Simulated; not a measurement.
# BaTiO3, BLYP: a self-consistent calculation at fixed positions

Program: an electronic-structure code (development build), plane waves with its own PAW datasets. The cell matches entry 9014627 of the Crystallography Open Database, at 0.993 times its volume per atom.

## Input

Lengths are in Å, energies in eV and positions fractional. Keys for the starting density, mixing and convergence are left out.

```yaml
crystal:
  lattice:
    - [-3.97095059, 0.0, 0.0]
    - [0.0, -2.82862644, 2.83830293]
    - [0.0, 2.82862644, 2.83830293]
  atoms:
    - { symbol: Ba, position: [0.0, 0.0, 0.0] }
    - { symbol: Ti, position: [0.5, 0.5143, 0.5143] }
    - { symbol: O, position: [0.0, 0.489, 0.489] }
    - { symbol: O, position: [0.5, 0.99223, 0.50443] }
    - { symbol: O, position: [0.5, 0.50443, 0.99223] }
kpoints:
  mp_grid: { grid: [5, 5, 5], shift: [0.5, 0.0, 0.0] }
magnetization:
  spin_polarized: false
scf:
  occupations: { method: gaussian, width: 0.0769 }
  lower_state_search: "off"
hamiltonian:
  pseudopotentials: { kind: paw }
  xc: blyp
basis:
  ecutwfc: 420
```

## Result

- Free energy: -10190.6960 eV per cell, -2038.1392 eV per atom (its zero depends on the PAW datasets)
- Energy extrapolated to zero smearing: -10190.6960 eV per cell
- Valence electrons: 40
- k-points at the start of the run: 27
- Spin: not polarised

Electrons near each atom are the smooth valence density's integral over a sphere (radii in Å: Ba 1.40, Ti 1.40, O 0.95). The spheres may overlap, only waves up to 11 Å⁻¹ are summed, and the values aren't ionic charges.

| Atom | Electrons |
|---|---|
| Ba 1 | 7.46 |
| Ti 2 | 11.77 |
| O 3 | 5.73 |
| O 4 | 5.73 |
| O 5 | 5.73 |

Long-wave Fourier components of the smooth valence density, as its integral over the cell times exp(-iG·r), in electrons:

| h k l | d, Å | Re | Im |
|---|---|---|---|
| 0 0 1 | 4.007 | -8.50 | 0.83 |
| 0 1 0 | 4.007 | -8.50 | 0.83 |
| 1 0 0 | 3.971 | -8.53 | 0.00 |
| 0 1 1 | 2.838 | 5.42 | -0.84 |
| 0 1 -1 | 2.829 | 5.57 | 0.00 |
| 1 0 1 | 2.821 | 5.50 | -1.27 |
| 1 0 -1 | 2.821 | 5.50 | 1.27 |
| 1 1 0 | 2.821 | 5.50 | -1.27 |
| 1 -1 0 | 2.821 | 5.50 | 1.27 |
| 1 1 1 | 2.309 | 7.15 | 1.70 |
| 1 -1 -1 | 2.309 | 7.15 | -1.70 |
| 1 1 -1 | 2.304 | 7.05 | 0.00 |
| 1 -1 1 | 2.304 | 7.05 | 0.00 |
| 0 0 2 | 2.004 | 14.8 | -0.29 |

This state isn't known to be the ground state.
